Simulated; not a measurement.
# CuO, r2SCAN +U with spin-orbit coupling: a self-consistent calculation at fixed positions

Program: an electronic-structure code (development build), plane waves with its own PAW datasets. The cell is a known structure type with other elements put in, at an estimated volume. It was generated, and needn't be a real material.

## Input

Lengths are in Å, energies in eV and positions fractional. Keys for the starting density, mixing and convergence are left out.

```yaml
crystal:
  lattice:
    - [0.0, 2.1700521, 2.1700521]
    - [2.1700521, 0.0, 2.1700521]
    - [2.1700521, 2.1700521, 0.0]
  atoms:
    - { symbol: Cu, position: [0.0, 0.0, 0.0] }
    - { symbol: O, position: [0.5, 0.5, 0.5] }
kpoints:
  mp_grid: { grid: [7, 7, 7], shift: [0.0, 0.0, 0.0] }
magnetization:
  noncollinear: true
  spin_orbit: true
scf:
  occupations: { method: fermi_dirac, width: 0.0141 }
hamiltonian:
  pseudopotentials: { kind: paw_fr }
  xc: r2scan
  hubbard:
    projectors: all-electron-ortho-atomic
    sites: [{ species: Cu, l: d, u_eff: 6.69 }]
basis:
  ecutwfc: 500
```

## Result

- Free energy: -7195.0401 eV per cell, -3597.5200 eV per atom (its zero depends on the PAW datasets)
- Energy extrapolated to zero smearing: -7195.0377 eV per cell
- Valence electrons: 25
- k-points at the start of the run: 20
- Spin: spinor wavefunctions, with every site's spin moment under 0.01 μB

Electrons near each atom are the smooth valence density's integral over a sphere (radii in Å: Cu 1.40, O 0.95). The spheres may overlap, only waves up to 11 Å⁻¹ are summed, and the values aren't ionic charges.

| Atom | Electrons |
|---|---|
| Cu 1 | 18.51 |
| O 2 | 5.62 |

Eigenvalues of the Hubbard occupation matrices (spin and orbital together):

- Cu 1 3d: 0.90 0.90 0.90 0.90 1.00 1.00 1.00 1.00 1.00 1.00

Long-wave Fourier components of the smooth valence density, as its integral over the cell times exp(-iG·r), in electrons:

| h k l | d, Å | Re | Im |
|---|---|---|---|
| 0 0 1 | 2.506 | 9.48 | 0.00 |
| 0 1 0 | 2.506 | 9.48 | 0.00 |
| 1 0 0 | 2.506 | 9.48 | 0.00 |
| 1 1 1 | 2.506 | 9.48 | 0.00 |
| 0 1 1 | 2.170 | 15.5 | 0.00 |
| 1 0 1 | 2.170 | 15.5 | 0.00 |
| 1 1 0 | 2.170 | 15.5 | 0.00 |
| 1 2 1 | 1.534 | 10.8 | 0.00 |
| 2 1 1 | 1.534 | 10.8 | 0.00 |
| 0 1 -1 | 1.534 | 10.8 | 0.00 |
| 1 0 -1 | 1.534 | 10.8 | 0.00 |
| 1 1 2 | 1.534 | 10.8 | 0.00 |
| 1 -1 0 | 1.534 | 10.8 | 0.00 |
| 0 1 2 | 1.309 | 6.02 | 0.00 |

A later search on this cell and these settings reached a state 192 meV per atom lower, so the state above isn't the ground state.
